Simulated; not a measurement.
# Te6Si2Na6, PBE: a self-consistent calculation at fixed positions

Program: an electronic-structure code (development build), plane waves with its own PAW datasets. The cell is a known structure type with other elements put in, then strained and with its atoms displaced. It was generated, and needn't be a real material.

## Input

Lengths are in Å, energies in eV and positions fractional. Keys for the starting density, mixing and convergence are left out.

```yaml
crystal:
  lattice:
    - [4.37817, 6.18078, 0.010913]
    - [4.389095, -6.188522, -0.005014]
    - [3.708829, -0.012525, -7.179041]
  atoms:
    - { symbol: Te, position: [0.652141, 0.654587, 0.116103] }
    - { symbol: Te, position: [0.38197, 0.379714, 0.884719] }
    - { symbol: Si, position: [0.861293, 0.847057, 0.178197] }
    - { symbol: Si, position: [0.097353, 0.099094, 0.866528] }
    - { symbol: Na, position: [0.47792, 0.980912, 0.005648] }
    - { symbol: Na, position: [0.005792, 0.50938, 0.9868] }
    - { symbol: Na, position: [0.80008, 0.772712, 0.683583] }
    - { symbol: Na, position: [0.210308, 0.222679, 0.316453] }
    - { symbol: Na, position: [0.335083, 0.67177, 0.494726] }
    - { symbol: Na, position: [0.665004, 0.33565, 0.492757] }
    - { symbol: Te, position: [0.045567, 0.748071, 0.311776] }
    - { symbol: Te, position: [0.251357, 0.947716, 0.710232] }
    - { symbol: Te, position: [0.940256, 0.231406, 0.710209] }
    - { symbol: Te, position: [0.755464, 0.067497, 0.309096] }
kpoints:
  mp_grid: { grid: [3, 3, 3], shift: [0.5, 0.5, 0.0] }
magnetization:
  spin_polarized: false
scf:
  occupations: { method: fermi_dirac }
  lower_state_search: "off"
hamiltonian:
  pseudopotentials: { kind: paw }
  xc: pbe
basis:
  ecutwfc: 420
```

## Result

- Free energy: -52074.7529 eV per cell, -3719.6252 eV per atom (its zero depends on the PAW datasets)
- Energy extrapolated to zero smearing: -52074.7528 eV per cell
- Valence electrons: 158
- k-points at the start of the run: 14
- Spin: not polarised

Electrons near each atom are the smooth valence density's integral over a sphere (radii in Å: Te 1.40, Si 1.40, Na 1.40). The spheres may overlap, only waves up to 11 Å⁻¹ are summed, and the values aren't ionic charges.

| Atom | Electrons |
|---|---|
| Te 1 | 14.55 |
| Te 2 | 14.20 |
| Si 3 | 4.48 |
| Si 4 | 3.95 |
| Na 5 | 8.22 |
| Na 6 | 8.23 |
| Na 7 | 8.22 |
| Na 8 | 8.20 |
| Na 9 | 8.21 |
| Na 10 | 8.25 |
| Te 11 | 14.45 |
| Te 12 | 14.37 |
| Te 13 | 14.39 |
| Te 14 | 14.27 |

Long-wave Fourier components of the smooth valence density, as its integral over the cell times exp(-iG·r), in electrons:

| h k l | d, Å | Re | Im |
|---|---|---|---|
| 0 0 1 | 7.181 | 0.56 | 0.40 |
| 0 1 0 | 6.594 | 8.27 | 3.13 |
| 1 0 0 | 6.592 | 9.31 | 2.19 |
| 0 1 1 | 6.208 | 6.88 | 2.22 |
| 1 0 1 | 6.192 | 7.67 | -1.52 |
| 1 -1 0 | 6.185 | 7.88 | -1.56 |
| 1 -1 -1 | 4.692 | 11.5 | 0.16 |
| 1 -1 1 | 4.680 | 13.8 | 0.49 |
| 1 1 1 | 4.364 | -7.51 | 1.23 |
| 1 0 -1 | 4.126 | -27.6 | -1.38 |
| 0 1 -1 | 4.123 | -25.4 | 1.11 |
| 1 1 0 | 3.896 | 1.33 | -0.12 |
| 0 1 2 | 3.844 | -7.62 | 0.55 |
| 1 0 2 | 3.837 | -9.67 | 0.81 |

This state isn't known to be the ground state.
